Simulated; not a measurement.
# FeS6, r2SCAN: a self-consistent calculation at fixed positions

Program: an electronic-structure code (development build), plane waves with its own PAW datasets. The cell is a known structure type with other elements put in, then strained and with its atoms displaced. It was generated, and needn't be a real material.

## Input

Lengths are in Å, energies in eV and positions fractional. Keys for the starting density, mixing and convergence are left out.

```yaml
crystal:
  lattice:
    - [3.583821, 0.042058, -0.012434]
    - [-1.755487, 3.124717, 0.022452]
    - [-0.041026, 0.06185, 12.120103]
  atoms:
    - { symbol: Fe, position: [0.00178, 0.994719, 0.505354] }
    - { symbol: S, position: [0.34856, 0.668157, 0.209691] }
    - { symbol: S, position: [0.654236, 0.35595, 0.796049] }
    - { symbol: S, position: [0.347217, 0.669552, 0.867003] }
    - { symbol: S, position: [0.658114, 0.31372, 0.131885] }
    - { symbol: S, position: [0.332579, 0.669651, 0.395743] }
    - { symbol: S, position: [0.691073, 0.341133, 0.606819] }
kpoints:
  mp_grid: { grid: [6, 6, 2], shift: [0.5, 0.5, 0.5] }
magnetization:
  spin_polarized: false
scf:
  occupations: { method: fermi_dirac }
  lower_state_search: "off"
hamiltonian:
  pseudopotentials: { kind: paw }
  xc: r2scan
basis:
  ecutwfc: 500
```

## Result

- Free energy: -9915.9291 eV per cell, -1416.5613 eV per atom (its zero depends on the PAW datasets)
- Energy extrapolated to zero smearing: -9915.8361 eV per cell
- Valence electrons: 52
- k-points at the start of the run: 36
- Spin: not polarised

Electrons near each atom are the smooth valence density's integral over a sphere (radii in Å: Fe 1.40, S 1.32). The spheres may overlap, only waves up to 11 Å⁻¹ are summed, and the values aren't ionic charges.

| Atom | Electrons |
|---|---|
| Fe 1 | 15.57 |
| S 2 | 5.36 |
| S 3 | 5.44 |
| S 4 | 5.38 |
| S 5 | 5.29 |
| S 6 | 5.32 |
| S 7 | 5.35 |

Long-wave Fourier components of the smooth valence density, as its integral over the cell times exp(-iG·r), in electrons:

| h k l | d, Å | Re | Im |
|---|---|---|---|
| 0 0 1 | 12.119 | -13.9 | 0.56 |
| 0 0 2 | 6.060 | 7.86 | -0.74 |
| 0 0 3 | 4.040 | -21.1 | 1.47 |
| 1 0 0 | 3.145 | 3.17 | 0.15 |
| 0 1 0 | 3.145 | 3.49 | 0.56 |
| 1 -1 0 | 3.083 | 4.09 | -0.35 |
| 0 1 1 | 3.052 | -8.33 | -0.85 |
| 1 0 -1 | 3.045 | -8.81 | -0.44 |
| 1 0 1 | 3.043 | -16.2 | 0.69 |
| 0 1 -1 | 3.037 | -15.0 | -0.39 |
| 0 0 4 | 3.030 | 3.98 | -1.64 |
| 1 -1 -1 | 2.995 | -15.1 | -0.38 |
| 1 -1 1 | 2.979 | -7.49 | 1.21 |
| 0 1 2 | 2.803 | 6.78 | -0.89 |

This state isn't known to be the ground state.
